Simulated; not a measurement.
# CuClF, PBE: a self-consistent calculation at fixed positions

Program: an electronic-structure code (development build), plane waves with its own PAW datasets. The system is an isolated atom, molecule or cluster in a periodic box.

## Input

Lengths are in Å, energies in eV and positions fractional. Keys for the starting density, mixing and convergence are left out.

```yaml
crystal:
  lattice:
    - [12.160943, 0.0, 0.0]
    - [0.0, 12.160943, 0.0]
    - [0.0, 0.0, 12.160943]
  atoms:
    - { symbol: Cu, position: [0.5, 0.5, 0.5], spin: 1 }
    - { symbol: Cl, position: [0.644739268, 0.5, 0.600410048] }
    - { symbol: F, position: [0.380273843, 0.5, 0.583057689] }
kpoints:
  mp_grid: { grid: [1, 1, 1], shift: [0.0, 0.0, 0.0] }
magnetization:
  spin_polarized: true
scf:
  occupations: { method: fermi_dirac }
hamiltonian:
  pseudopotentials: { kind: paw }
  xc: pbe
total_charge: -1
basis:
  ecutwfc: 420
```

## Result

- Free energy: -8515.4378 eV per cell, -2838.4793 eV per atom (its zero depends on the PAW datasets)
- Energy extrapolated to zero smearing: -8515.4363 eV per cell
- Valence electrons: 34
- k-points at the start of the run: 1
- Spin: collinear, with every site's spin moment under 0.01 μB

Electrons near each atom are the smooth valence density's integral over a sphere (radii in Å: Cu 1.40, Cl 1.28, F 0.96). The spheres may overlap, only waves up to 11 Å⁻¹ are summed, and the values aren't ionic charges.

| Atom | Electrons |
|---|---|
| Cu 1 | 18.86 |
| Cl 2 | 6.24 |
| F 3 | 6.69 |

Long-wave Fourier components of the smooth valence density, as its integral over the cell times exp(-iG·r), in electrons:

| h k l | d, Å | Re | Im |
|---|---|---|---|
| 0 0 1 | 12.161 | -30.7 | 7.86 |
| 0 1 0 | 12.161 | -33.1 | 0.00 |
| 1 0 0 | 12.161 | -28.3 | 0.66 |
| 0 1 1 | 8.599 | 29.9 | -7.58 |
| 0 1 -1 | 8.599 | 29.9 | 7.58 |
| 1 0 1 | 8.599 | 25.4 | -5.16 |
| 1 0 -1 | 8.599 | 26.8 | 4.93 |
| 1 1 0 | 8.599 | 27.6 | -0.48 |
| 1 -1 0 | 8.599 | 27.6 | -0.48 |
| 1 1 1 | 7.021 | -24.9 | 4.86 |
| 1 1 -1 | 7.021 | -26.1 | -4.90 |
| 1 -1 1 | 7.021 | -24.9 | 4.86 |
| 1 -1 -1 | 7.021 | -26.1 | -4.90 |
| 0 0 2 | 6.080 | 22.9 | -11.8 |

This state isn't known to be the ground state.
